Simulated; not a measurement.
# Pd4B2, a composed functional: a self-consistent calculation at fixed positions

Program: an electronic-structure code (development build), plane waves with its own PAW datasets. The cell is strained, with displaced atoms. It was generated, and needn't be a real material.

## Input

Lengths are in Å, energies in eV and positions fractional. Keys for the starting density, mixing and convergence are left out.

```yaml
crystal:
  lattice:
    - [4.630562, -0.03364, 0.035689]
    - [-0.036762, 5.130271, 0.048458]
    - [0.023654, 0.02939, 3.131107]
  atoms:
    - { symbol: Pd, position: [0.283001, 0.391444, 0.055098] }
    - { symbol: Pd, position: [0.714352, 0.621192, 0.023844] }
    - { symbol: Pd, position: [0.742425, 0.136508, 0.459044] }
    - { symbol: Pd, position: [0.241363, 0.842697, 0.582858] }
    - { symbol: B, position: [0.973961, 0.970869, 0.924377] }
    - { symbol: B, position: [0.50562, 0.498035, 0.506221] }
kpoints:
  mp_grid: { grid: [3, 2, 4], shift: [0, 0, 0] }
magnetization:
  spin_polarized: false
scf:
  occupations: { method: fermi_dirac }
hamiltonian:
  pseudopotentials: { kind: paw }
  xc:
    exchange: pbe
    correlation: pbe
    exx: { coeff: 0.324, omega: 0.326 }
basis:
  ecutwfc: 420
```

## Result

The hybrid ran on the mesh above. Its free energy and density were then corrected to a 4×4×6 mesh, by adding the change that a PBE run showed between the two meshes.

- Free energy: -28215.7874 eV per cell, -4702.6312 eV per atom (its zero depends on the PAW datasets)
- Valence electrons: 78
- k-points at the start of the run: 14
- Spin: not polarised

Electrons near each atom are the smooth valence density's integral over a sphere (radii in Å: Pd 1.40, B 1.15). The spheres may overlap, only waves up to 11 Å⁻¹ are summed, and the values aren't ionic charges.

| Atom | Electrons |
|---|---|
| Pd 1 | 17.93 |
| Pd 2 | 18.04 |
| Pd 3 | 17.64 |
| Pd 4 | 17.77 |
| B 5 | 3.46 |
| B 6 | 3.89 |

Long-wave Fourier components of the smooth valence density, as its integral over the cell times exp(-iG·r), in electrons:

| h k l | d, Å | Re | Im |
|---|---|---|---|
| 0 1 0 | 5.129 | -4.59 | 2.49 |
| 1 0 0 | 4.630 | -6.31 | 0.36 |
| 1 -1 0 | 3.462 | 3.50 | 1.17 |
| 1 1 0 | 3.412 | 11.1 | 3.29 |
| 0 0 1 | 3.130 | 0.97 | -2.23 |
| 0 1 1 | 2.695 | -32.9 | 6.87 |
| 0 1 -1 | 2.650 | -17.1 | -4.29 |
| 1 0 1 | 2.612 | 3.26 | 1.44 |
| 1 0 -1 | 2.575 | -8.17 | -2.40 |
| 0 2 0 | 2.565 | -0.84 | -0.54 |
| 1 1 1 | 2.335 | -16.5 | 2.81 |
| 1 -1 -1 | 2.323 | 21.8 | 4.70 |
| 1 -1 1 | 2.321 | 32.5 | -5.29 |
| 2 0 0 | 2.315 | -32.8 | -1.90 |

This state isn't known to be the ground state.
